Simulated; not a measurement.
# Cs2H2, PBE: a self-consistent calculation at fixed positions

Program: an electronic-structure code (development build), plane waves with its own PAW datasets. The cell is a known structure type with other elements put in, then strained and with its atoms displaced. It was generated, and needn't be a real material.

## Input

Lengths are in Å, energies in eV and positions fractional. Keys for the starting density, mixing and convergence are left out.

```yaml
crystal:
  lattice:
    - [9.872202, -0.015016, -0.076116]
    - [-0.01021, 6.612026, -0.002896]
    - [-0.044138, -0.00247, 5.82421]
  atoms:
    - { symbol: Cs, position: [0.004545, 0.508404, 0.663532] }
    - { symbol: Cs, position: [0.493554, 0.006008, 0.276982] }
    - { symbol: H, position: [0.996038, 0.997311, 0.058587] }
    - { symbol: H, position: [0.507747, 0.491421, 0.942723] }
kpoints:
  mp_grid: { grid: [2, 3, 3], shift: [0.5, 0.0, 0.5] }
magnetization:
  spin_polarized: false
scf:
  occupations: { method: cold, width: 0.2136 }
  lower_state_search: "off"
hamiltonian:
  pseudopotentials: { kind: paw }
  xc: pbe
basis:
  ecutwfc: 420
```

## Result

- Free energy: -11371.6633 eV per cell, -2842.9158 eV per atom (its zero depends on the PAW datasets)
- Energy extrapolated to zero smearing: -11371.6633 eV per cell
- Valence electrons: 20
- k-points at the start of the run: 9
- Spin: not polarised

Electrons near each atom are the smooth valence density's integral over a sphere (radii in Å: Cs 1.40, H 0.66). The spheres may overlap, only waves up to 11 Å⁻¹ are summed, and the values aren't ionic charges.

| Atom | Electrons |
|---|---|
| Cs 1 | 6.66 |
| Cs 2 | 6.66 |
| H 3 | 0.52 |
| H 4 | 0.53 |

Long-wave Fourier components of the smooth valence density, as its integral over the cell times exp(-iG·r), in electrons:

| h k l | d, Å | Re | Im |
|---|---|---|---|
| 1 0 0 | 9.871 | 0.00 | -0.43 |
| 0 1 0 | 6.612 | 0.00 | 0.05 |
| 0 0 1 | 5.824 | -1.85 | -0.84 |
| 1 -1 0 | 5.501 | -9.58 | -0.75 |
| 1 1 0 | 5.486 | -9.56 | 0.54 |
| 1 0 -1 | 5.050 | -1.90 | -9.53 |
| 1 0 1 | 4.983 | -2.08 | 9.85 |
| 2 0 0 | 4.936 | 13.7 | 0.08 |
| 0 1 -1 | 4.372 | 2.15 | 10.0 |
| 0 1 1 | 4.368 | 1.38 | -10.3 |
| 1 -1 -1 | 4.015 | 5.37 | -0.57 |
| 1 1 -1 | 4.012 | 5.47 | -0.76 |
| 1 -1 1 | 3.984 | 4.86 | 0.61 |
| 1 1 1 | 3.975 | 4.75 | 0.47 |

This state isn't known to be the ground state.
